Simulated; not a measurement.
# Be2Li2Te2, r2SCAN: a self-consistent calculation at fixed positions

Program: an electronic-structure code (development build), plane waves with its own PAW datasets. The cell is a known structure type with other elements put in, at an estimated volume. It was generated, and needn't be a real material.

## Input

Lengths are in Å, energies in eV and positions fractional. Keys for the starting density, mixing and convergence are left out.

```yaml
crystal:
  lattice:
    - [4.076341, 0.0, 0.0]
    - [0.0, 4.076341, 0.0]
    - [0.0, 0.0, 6.798034]
  atoms:
    - { symbol: Be, position: [0.0, 0.0, 0.0] }
    - { symbol: Be, position: [0.5, 0.5, 0.0] }
    - { symbol: Li, position: [0.5, 0.0, 0.659] }
    - { symbol: Li, position: [0.0, 0.5, 0.341] }
    - { symbol: Te, position: [0.5, 0.0, 0.219] }
    - { symbol: Te, position: [0.0, 0.5, 0.781] }
kpoints:
  mp_grid: { grid: [5, 5, 3], shift: [0.0, 0.0, 0.5] }
magnetization:
  spin_polarized: false
scf:
  occupations: { method: fermi_dirac, width: 0.0416 }
  lower_state_search: "off"
hamiltonian:
  pseudopotentials: { kind: paw }
  xc: r2scan
basis:
  ecutwfc: 500
```

## Result

- Free energy: -14586.6601 eV per cell, -2431.1100 eV per atom (its zero depends on the PAW datasets)
- Energy extrapolated to zero smearing: -14586.6493 eV per cell
- Valence electrons: 42
- k-points at the start of the run: 12
- Spin: not polarised

Electrons near each atom are the smooth valence density's integral over a sphere (radii in Å: Be 1.31, Li 1.40, Te 1.40). The spheres may overlap, only waves up to 11 Å⁻¹ are summed, and the values aren't ionic charges.

| Atom | Electrons |
|---|---|
| Be 1 | 1.79 |
| Be 2 | 1.79 |
| Li 3 | 2.52 |
| Li 4 | 2.52 |
| Te 5 | 14.25 |
| Te 6 | 14.25 |

Long-wave Fourier components of the smooth valence density, as its integral over the cell times exp(-iG·r), in electrons:

| h k l | d, Å | Re | Im |
|---|---|---|---|
| 0 0 1 | 6.798 | 5.79 | 0.00 |
| 0 1 1 | 3.496 | 0.00 | -17.5 |
| 0 1 -1 | 3.496 | 0.00 | 17.5 |
| 1 0 1 | 3.496 | 0.00 | 17.5 |
| 1 0 -1 | 3.496 | 0.00 | -17.5 |
| 0 0 2 | 3.399 | -19.4 | 0.00 |
| 1 1 0 | 2.882 | -20.7 | 0.00 |
| 1 -1 0 | 2.882 | -20.7 | 0.00 |
| 1 1 1 | 2.654 | -0.77 | 0.00 |
| 1 1 -1 | 2.654 | -0.77 | 0.00 |
| 1 -1 1 | 2.654 | -0.77 | 0.00 |
| 1 -1 -1 | 2.654 | -0.77 | 0.00 |
| 0 1 2 | 2.611 | 0.00 | -9.24 |
| 0 1 -2 | 2.611 | 0.00 | 9.24 |

This state isn't known to be the ground state.
